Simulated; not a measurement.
# SiC2SnH8, revPBE: a self-consistent calculation at fixed positions

Program: an electronic-structure code (development build), plane waves with its own PAW datasets. The system is an isolated atom, molecule or cluster in a periodic box.

## Input

Lengths are in Å, energies in eV and positions fractional. Keys for the starting density, mixing and convergence are left out.

```yaml
crystal:
  lattice:
    - [10.852921, 0.0, 0.0]
    - [0.0, 11.159554, 0.0]
    - [0.0, 0.0, 13.369513]
  atoms:
    - { symbol: Si, position: [0.573914814, 0.473105486, 0.360058193] }
    - { symbol: C, position: [0.594589701, 0.424036048, 0.468349553] }
    - { symbol: Sn, position: [0.571890637, 0.533281865, 0.603793717] }
    - { symbol: C, position: [0.388949975, 0.534310949, 0.654468923] }
    - { symbol: H, position: [0.583796752, 0.408486926, 0.2711946] }
    - { symbol: H, position: [0.547175251, 0.598750004, 0.348055545] }
    - { symbol: H, position: [0.609753263, 0.324900058, 0.473042737] }
    - { symbol: H, position: [0.618010445, 0.675099942, 0.573850882] }
    - { symbol: H, position: [0.665920396, 0.478969922, 0.695173347] }
    - { symbol: H, position: [0.383071391, 0.508734984, 0.7288054] }
    - { symbol: H, position: [0.334079604, 0.475163364, 0.605629987] }
    - { symbol: H, position: [0.34819429, 0.618752773, 0.64110296] }
kpoints:
  mp_grid: { grid: [1, 1, 1], shift: [0.0, 0.0, 0.0] }
magnetization:
  spin_polarized: false
scf:
  occupations: { method: fermi_dirac }
  lower_state_search: "off"
hamiltonian:
  pseudopotentials: { kind: paw }
  xc: revpbe
total_charge: 1
basis:
  ecutwfc: 420
```

## Result

- Free energy: -7290.7105 eV per cell, -607.5592 eV per atom (its zero depends on the PAW datasets)
- Energy extrapolated to zero smearing: -7290.6396 eV per cell
- Valence electrons: 33
- k-points at the start of the run: 1
- Spin: not polarised

Electrons near each atom are the smooth valence density's integral over a sphere (radii in Å: Si 1.40, C 1.06, Sn 1.40, H 0.66). The spheres may overlap, only waves up to 11 Å⁻¹ are summed, and the values aren't ionic charges.

| Atom | Electrons |
|---|---|
| Si 1 | 4.48 |
| C 2 | 4.17 |
| Sn 3 | 12.57 |
| C 4 | 4.49 |
| H 5 | 0.77 |
| H 6 | 0.75 |
| H 7 | 0.81 |
| H 8 | 0.65 |
| H 9 | 0.65 |
| H 10 | 0.93 |
| H 11 | 0.85 |
| H 12 | 0.91 |

Long-wave Fourier components of the smooth valence density, as its integral over the cell times exp(-iG·r), in electrons:

| h k l | d, Å | Re | Im |
|---|---|---|---|
| 0 0 1 | 13.370 | -23.0 | 9.56 |
| 0 1 0 | 11.160 | -29.1 | 1.73 |
| 1 0 0 | 10.853 | -26.1 | 7.55 |
| 0 1 1 | 8.567 | 16.3 | -10.1 |
| 0 1 -1 | 8.567 | 24.0 | 8.10 |
| 1 0 1 | 8.426 | 19.9 | -13.4 |
| 1 0 -1 | 8.426 | 16.9 | 0.50 |
| 1 1 0 | 7.780 | 24.3 | -7.74 |
| 1 -1 0 | 7.780 | 22.1 | -4.83 |
| 1 1 1 | 6.724 | -15.0 | 12.4 |
| 1 1 -1 | 6.724 | -18.6 | 0.16 |
| 1 -1 1 | 6.724 | -19.8 | 11.8 |
| 1 -1 -1 | 6.724 | -11.3 | -2.86 |
| 0 0 2 | 6.685 | 3.47 | -12.8 |

This state isn't known to be the ground state.
